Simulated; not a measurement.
# LiF, a composed functional: a self-consistent calculation at fixed positions

Program: an electronic-structure code (development build), plane waves with its own PAW datasets. The cell matches entry 9008667 of the Crystallography Open Database, at 1.012 times its volume per atom.

## Input

Lengths are in Å, energies in eV and positions fractional. Keys for the starting density, mixing and convergence are left out.

```yaml
crystal:
  lattice:
    - [0.0, 2.0165, 2.0165]
    - [2.0165, 0.0, 2.0165]
    - [2.0165, 2.0165, 0.0]
  atoms:
    - { symbol: Li, position: [0.0, 0.0, 0.0] }
    - { symbol: F, position: [0.5, 0.5, 0.5] }
kpoints:
  mp_grid: { grid: [8, 8, 8], shift: [0.0, 0.0, 0.0] }
magnetization:
  spin_polarized: false
scf:
  occupations: { method: fermi_dirac, width: 0.0358 }
  lower_state_search: "off"
hamiltonian:
  pseudopotentials: { kind: paw }
  xc: { exchange: r2scan, correlation: pbe }
basis:
  ecutwfc: 500
```

## Result

- Free energy: -1018.3470 eV per cell, -509.1735 eV per atom (its zero depends on the PAW datasets)
- Energy extrapolated to zero smearing: -1018.3470 eV per cell
- Valence electrons: 10
- k-points at the start of the run: 29
- Spin: not polarised

Electrons near each atom are the smooth valence density's integral over a sphere (radii in Å: Li 1.40, F 0.96). The spheres may overlap, only waves up to 11 Å⁻¹ are summed, and the values aren't ionic charges.

| Atom | Electrons |
|---|---|
| Li 1 | 3.57 |
| F 2 | 6.80 |

Long-wave Fourier components of the smooth valence density, as its integral over the cell times exp(-iG·r), in electrons:

| h k l | d, Å | Re | Im |
|---|---|---|---|
| 0 0 1 | 2.329 | -3.05 | 0.00 |
| 0 1 0 | 2.329 | -3.05 | 0.00 |
| 1 0 0 | 2.329 | -3.05 | 0.00 |
| 1 1 1 | 2.329 | -3.05 | 0.00 |
| 0 1 1 | 2.017 | 5.59 | 0.00 |
| 1 0 1 | 2.017 | 5.59 | 0.00 |
| 1 1 0 | 2.017 | 5.59 | 0.00 |
| 0 1 -1 | 1.426 | 3.58 | 0.00 |
| 1 0 -1 | 1.426 | 3.58 | 0.00 |
| 1 1 2 | 1.426 | 3.58 | 0.00 |
| 1 2 1 | 1.426 | 3.58 | 0.00 |
| 1 -1 0 | 1.426 | 3.58 | 0.00 |
| 2 1 1 | 1.426 | 3.58 | 0.00 |
| 0 1 2 | 1.216 | -0.72 | 0.00 |

This state isn't known to be the ground state.
